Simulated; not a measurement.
# As4Ti4, a composed functional: a self-consistent calculation at fixed positions

Program: an electronic-structure code (development build), plane waves with its own PAW datasets. The cell is strained, with displaced atoms. It was generated, and needn't be a real material.

## Input

Lengths are in Å, energies in eV and positions fractional. Keys for the starting density, mixing and convergence are left out.

```yaml
crystal:
  lattice:
    - [2.085689, 3.250361, -0.07512]
    - [-1.77503, 3.071002, 0.015664]
    - [-0.30593, -0.115676, 12.398814]
  atoms:
    - { symbol: As, position: [0.998243, 0.015671, 0.003967] }
    - { symbol: As, position: [0.015127, 0.000132, 0.499554] }
    - { symbol: As, position: [0.319394, 0.336725, 0.74776] }
    - { symbol: As, position: [0.657197, 0.68482, 0.252341] }
    - { symbol: Ti, position: [0.337634, 0.329614, 0.122255] }
    - { symbol: Ti, position: [0.659737, 0.697771, 0.622419] }
    - { symbol: Ti, position: [0.321025, 0.336488, 0.382418] }
    - { symbol: Ti, position: [0.675257, 0.674892, 0.869729] }
kpoints:
  mp_grid: { grid: [3, 4, 1], shift: [0, 0, 0] }
magnetization:
  spin_polarized: false
scf:
  occupations: { method: cold, width: 0.0548 }
hamiltonian:
  pseudopotentials: { kind: paw }
  xc: { preset: r2scan0, exx: 0.077 }
basis:
  ecutwfc: 500
```

## Result

The hybrid ran on the mesh above. Its free energy and density were then corrected to a 5×6×2 mesh, by adding the change that an r2SCAN run showed between the two meshes.

- Free energy: -29480.2307 eV per cell, -3685.0288 eV per atom (its zero depends on the PAW datasets)
- Valence electrons: 108
- k-points at the start of the run: 7
- Spin: not polarised

Electrons near each atom are the smooth valence density's integral over a sphere (radii in Å: As 1.40, Ti 1.40). The spheres may overlap, only waves up to 11 Å⁻¹ are summed, and the values aren't ionic charges.

| Atom | Electrons |
|---|---|
| As 1 | 14.33 |
| As 2 | 14.38 |
| As 3 | 14.32 |
| As 4 | 14.26 |
| Ti 5 | 10.79 |
| Ti 6 | 10.77 |
| Ti 7 | 10.78 |
| Ti 8 | 10.74 |

Long-wave Fourier components of the smooth valence density, as its integral over the cell times exp(-iG·r), in electrons:

| h k l | d, Å | Re | Im |
|---|---|---|---|
| 0 0 1 | 12.387 | -1.07 | 0.26 |
| 0 0 2 | 6.194 | 0.92 | -0.64 |
| 0 0 3 | 4.129 | -0.51 | -2.51 |
| 1 0 0 | 3.429 | -4.29 | -1.88 |
| 1 0 -1 | 3.348 | 0.69 | 0.93 |
| 1 0 1 | 3.263 | 0.10 | 2.26 |
| 0 1 0 | 3.151 | -1.99 | 0.39 |
| 1 1 0 | 3.150 | -7.69 | -1.13 |
| 0 0 4 | 3.097 | 12.0 | -1.56 |
| 0 1 1 | 3.077 | -0.46 | -2.16 |
| 1 0 -2 | 3.066 | 30.7 | -2.07 |
| 1 1 -1 | 3.064 | 1.12 | 1.71 |
| 1 1 1 | 3.042 | 0.62 | -1.29 |
| 0 1 -1 | 3.032 | -0.05 | -0.93 |

This state isn't known to be the ground state.
